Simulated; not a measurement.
# O12Ti4Fe4, PBE +U: a self-consistent calculation at fixed positions

Program: an electronic-structure code (development build), plane waves with its own PAW datasets. The cell matches entry 1539090 of the Crystallography Open Database, at 1.047 times its volume per atom.

## Input

Lengths are in Å, energies in eV and positions fractional. Keys for the starting density, mixing and convergence are left out.

```yaml
crystal:
  lattice:
    - [11.24689388, 0.0, 0.0]
    - [3.25115046, 4.58836918, 0.0]
    - [3.25115046, 1.6809212, 4.26938225]
  atoms:
    - { symbol: O, position: [0.2775, 0.96, 0.235], spin: 0.0 }
    - { symbol: O, position: [0.7775, 0.96, 0.235], spin: 0.0 }
    - { symbol: O, position: [0.1175, 0.555, 0.96], spin: 0.0 }
    - { symbol: O, position: [0.6175, 0.555, 0.96], spin: 0.0 }
    - { symbol: O, position: [0.48, 0.235, 0.555], spin: 0.0 }
    - { symbol: O, position: [0.98, 0.235, 0.555], spin: 0.0 }
    - { symbol: O, position: [0.2225, 0.04, 0.765], spin: 0.0 }
    - { symbol: O, position: [0.7225, 0.04, 0.765], spin: 0.0 }
    - { symbol: O, position: [0.3825, 0.445, 0.04], spin: 0.0 }
    - { symbol: O, position: [0.8825, 0.445, 0.04], spin: 0.0 }
    - { symbol: O, position: [0.02, 0.765, 0.445], spin: 0.0 }
    - { symbol: O, position: [0.52, 0.765, 0.445], spin: 0.0 }
    - { symbol: Ti, position: [0.071, 0.142, 0.142], spin: 1.0 }
    - { symbol: Ti, position: [0.571, 0.142, 0.142], spin: 1.0 }
    - { symbol: Ti, position: [0.429, 0.858, 0.858], spin: 1.0 }
    - { symbol: Ti, position: [0.929, 0.858, 0.858], spin: 1.0 }
    - { symbol: Fe, position: [0.179, 0.358, 0.358], spin: 4.0 }
    - { symbol: Fe, position: [0.679, 0.358, 0.358], spin: 4.0 }
    - { symbol: Fe, position: [0.321, 0.642, 0.642], spin: 4.0 }
    - { symbol: Fe, position: [0.821, 0.642, 0.642], spin: 4.0 }
kpoints:
  mp_grid: { grid: [2, 4, 4], shift: [0.5, 0.5, 0.5] }
magnetization:
  spin_polarized: true
scf:
  occupations: { method: fermi_dirac }
hamiltonian:
  pseudopotentials: { kind: paw }
  xc: pbe
  hubbard:
    projectors: atomic
    sites:
      - { species: Fe, l: d, u: 3.43, j: 0.5 }
      - { species: Ti, l: d, u: 2.87, j: 0.5 }
basis:
  ecutwfc: 420
```

## Result

- Free energy: -34728.2584 eV per cell, -1736.4129 eV per atom (its zero depends on the PAW datasets)
- Energy extrapolated to zero smearing: -34728.2559 eV per cell
- Valence electrons: 184
- k-points at the start of the run: 16 (the crystal's symmetry wasn't imposed)
- Spin: collinear
- Total spin moment of the cell: about 16.0 μB

Electrons near each atom are the smooth valence density's integral over a sphere (radii in Å: O 0.95, Ti 1.40, Fe 1.40). The spheres may overlap, only waves up to 11 Å⁻¹ are summed, and the values aren't ionic charges. The spin moments are the program's own, from other spheres that don't overlap.

| Atom | Electrons | Spin moment, μB |
|---|---|---|
| O 1 | 5.71 | 0.03 |
| O 2 | 5.71 | 0.03 |
| O 3 | 5.71 | 0.03 |
| O 4 | 5.71 | 0.03 |
| O 5 | 5.71 | 0.04 |
| O 6 | 5.71 | 0.04 |
| O 7 | 5.71 | 0.04 |
| O 8 | 5.71 | 0.04 |
| O 9 | 5.71 | 0.04 |
| O 10 | 5.71 | 0.04 |
| O 11 | 5.71 | 0.02 |
| O 12 | 5.71 | 0.02 |
| Ti 13 | 11.40 | 0.12 |
| Ti 14 | 11.40 | 0.12 |
| Ti 15 | 11.40 | 0.12 |
| Ti 16 | 11.40 | 0.12 |
| Fe 17 | 15.47 | 3.35 |
| Fe 18 | 15.47 | 3.35 |
| Fe 19 | 15.47 | 3.34 |
| Fe 20 | 15.47 | 3.34 |

Long-wave Fourier components of the smooth valence density, as its integral over the cell times exp(-iG·r), in electrons:

| h k l | d, Å | Re | Im |
|---|---|---|---|
| 2 1 1 | 4.768 | 15.2 | 0.00 |
| 2 0 0 | 4.269 | -8.14 | -0.07 |
| 0 1 0 | 4.269 | -8.10 | 0.02 |
| 0 0 1 | 4.269 | -8.11 | 0.05 |
| 2 0 1 | 3.792 | -26.0 | 0.07 |
| 2 1 0 | 3.792 | -26.0 | 0.06 |
| 0 1 1 | 3.792 | -26.0 | -0.14 |
| 4 1 1 | 2.793 | -57.2 | -0.13 |
| 2 2 1 | 2.793 | -57.1 | 0.05 |
| 2 1 2 | 2.793 | -57.2 | 0.09 |
| 2 -1 0 | 2.583 | 43.7 | 0.03 |
| 2 0 -1 | 2.583 | 43.7 | 0.03 |
| 0 1 -1 | 2.583 | 43.6 | 0.00 |
| 4 2 1 | 2.410 | 2.09 | 0.17 |

This state isn't known to be the ground state.
